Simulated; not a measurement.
# F6PdGe, PBE with spin-orbit coupling: a self-consistent calculation at fixed positions

Program: an electronic-structure code (development build), plane waves with its own PAW datasets. The cell is a known structure type with other elements put in, then strained and with its atoms displaced. It was generated, and needn't be a real material.

## Input

Lengths are in Å, energies in eV and positions fractional. Keys for the starting density, mixing and convergence are left out.

```yaml
crystal:
  lattice:
    - [2.58728, 4.384756, 0.041002]
    - [-2.557303, 4.367448, -0.066594]
    - [0.089198, -2.931023, 4.631603]
  atoms:
    - { symbol: F, position: [0.242689, 0.621264, 0.780132] }
    - { symbol: F, position: [0.915209, 0.236263, 0.77342] }
    - { symbol: F, position: [0.629081, 0.908271, 0.77547] }
    - { symbol: F, position: [0.765332, 0.379806, 0.232483] }
    - { symbol: F, position: [0.088651, 0.755617, 0.211227] }
    - { symbol: F, position: [0.369118, 0.100759, 0.226715] }
    - { symbol: Pd, position: [0.001433, 0.003214, 0.998289] }
    - { symbol: Ge, position: [0.505836, 0.482681, 0.489598] }
kpoints:
  mp_grid: { grid: [4, 4, 4], shift: [0.0, 0.0, 0.0] }
magnetization:
  noncollinear: true
  spin_orbit: true
scf:
  occupations: { method: methfessel_paxton, width: 0.2102 }
hamiltonian:
  pseudopotentials: { kind: paw_fr }
  xc: pbe
basis:
  ecutwfc: 420
```

## Result

- Free energy: -16115.7714 eV per cell, -2014.4714 eV per atom (its zero depends on the PAW datasets)
- Energy extrapolated to zero smearing: -16115.7715 eV per cell
- Valence electrons: 74
- k-points at the start of the run: 36
- Spin: spinor wavefunctions, with every site's spin moment under 0.01 μB

Electrons near each atom are the smooth valence density's integral over a sphere (radii in Å: F 0.96, Pd 1.40, Ge 1.40). The spheres may overlap, only waves up to 11 Å⁻¹ are summed, and the values aren't ionic charges.

| Atom | Electrons |
|---|---|
| F 1 | 6.73 |
| F 2 | 6.72 |
| F 3 | 6.72 |
| F 4 | 6.74 |
| F 5 | 6.71 |
| F 6 | 6.75 |
| Pd 7 | 18.54 |
| Ge 8 | 12.66 |

Long-wave Fourier components of the smooth valence density, as its integral over the cell times exp(-iG·r), in electrons:

| h k l | d, Å | Re | Im |
|---|---|---|---|
| 0 0 1 | 4.620 | 9.32 | -0.52 |
| 1 0 0 | 4.276 | 5.87 | 0.08 |
| 1 1 -1 | 4.180 | 5.51 | -0.20 |
| 0 1 0 | 4.163 | 4.78 | -1.67 |
| 0 1 -1 | 3.795 | 27.1 | 0.38 |
| 1 1 0 | 3.690 | 26.0 | 0.51 |
| 1 0 -1 | 3.687 | 27.0 | -1.85 |
| 1 0 1 | 2.779 | 17.9 | -0.51 |
| 1 1 -2 | 2.725 | 17.2 | -0.62 |
| 0 1 1 | 2.676 | 16.7 | 2.67 |
| 1 -1 0 | 2.571 | 5.27 | -0.85 |
| 2 1 -1 | 2.545 | 4.41 | -0.49 |
| 1 2 -1 | 2.530 | 3.26 | 0.66 |
| 0 1 -2 | 2.391 | -0.61 | 0.81 |

This state isn't known to be the ground state.
